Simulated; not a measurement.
# Rh6P4Mg, PBEsol: a self-consistent calculation at fixed positions

Program: an electronic-structure code (development build), plane waves with its own PAW datasets. The cell is a slab in vacuum. It was generated, and needn't be a real material.

## Input

Lengths are in Å, energies in eV and positions fractional. Keys for the starting density, mixing and convergence are left out.

```yaml
crystal:
  lattice:
    - [3.461079, 0.0, 0.0]
    - [0.035392, -7.055847, 0.0]
    - [0.0, 0.0, 13.528334]
  atoms:
    - { symbol: Rh, position: [0.462528, 0.843246, 0.208235] }
    - { symbol: Rh, position: [0.466859, 0.607929, 0.396825] }
    - { symbol: Rh, position: [0.521997, 0.439155, 0.207598] }
    - { symbol: Rh, position: [0.032485, 0.332385, 0.360049] }
    - { symbol: Rh, position: [0.948493, 0.660926, 0.080398] }
    - { symbol: Rh, position: [0.971979, 0.934171, 0.355606] }
    - { symbol: P, position: [0.989535, 0.620046, 0.275174] }
    - { symbol: Mg, position: [0.011176, 0.1433, 0.123283] }
    - { symbol: P, position: [0.466371, 0.435054, 0.059887] }
    - { symbol: P, position: [0.497229, 0.133733, 0.287623] }
    - { symbol: P, position: [0.521651, 0.850823, 0.034989] }
kpoints:
  mp_grid: { grid: [5, 3, 1], shift: [0.5, 0.0, 0.0] }
magnetization:
  spin_polarized: false
scf:
  occupations: { method: gaussian, width: 0.1202 }
  lower_state_search: "off"
hamiltonian:
  pseudopotentials: { kind: paw }
  xc: pbesol
basis:
  ecutwfc: 420
```

## Result

- Free energy: -42904.9553 eV per cell, -3900.4505 eV per atom (its zero depends on the PAW datasets)
- Energy extrapolated to zero smearing: -42904.9298 eV per cell
- Valence electrons: 132
- k-points at the start of the run: 8
- Spin: not polarised

Electrons near each atom are the smooth valence density's integral over a sphere (radii in Å: Rh 1.40, P 1.39, Mg 1.40). The spheres may overlap, only waves up to 11 Å⁻¹ are summed, and the values aren't ionic charges.

| Atom | Electrons |
|---|---|
| Rh 1 | 16.61 |
| Rh 2 | 16.28 |
| Rh 3 | 17.01 |
| Rh 4 | 16.45 |
| Rh 5 | 16.78 |
| Rh 6 | 16.30 |
| P 7 | 5.45 |
| Mg 8 | 8.87 |
| P 9 | 5.27 |
| P 10 | 5.13 |
| P 11 | 4.94 |

Long-wave Fourier components of the smooth valence density, as its integral over the cell times exp(-iG·r), in electrons:

| h k l | d, Å | Re | Im |
|---|---|---|---|
| 0 0 1 | 13.528 | 3.32 | -94.7 |
| 0 1 0 | 7.056 | -15.5 | 17.0 |
| 0 0 2 | 6.764 | -21.4 | 5.93 |
| 0 1 1 | 6.256 | 8.11 | 15.5 |
| 0 1 -1 | 6.256 | -8.63 | -1.47 |
| 0 1 2 | 4.883 | 1.11 | 5.84 |
| 0 1 -2 | 4.883 | -9.72 | 4.97 |
| 0 0 3 | 4.509 | 12.5 | -24.8 |
| 0 1 3 | 3.800 | 8.14 | 7.78 |
| 0 1 -3 | 3.800 | -4.94 | -8.85 |
| 0 2 0 | 3.528 | 2.46 | 8.20 |
| 1 0 0 | 3.461 | 2.54 | -0.73 |
| 0 2 1 | 3.414 | 5.78 | -11.3 |
| 0 2 -1 | 3.414 | -19.6 | -3.97 |

This state isn't known to be the ground state.
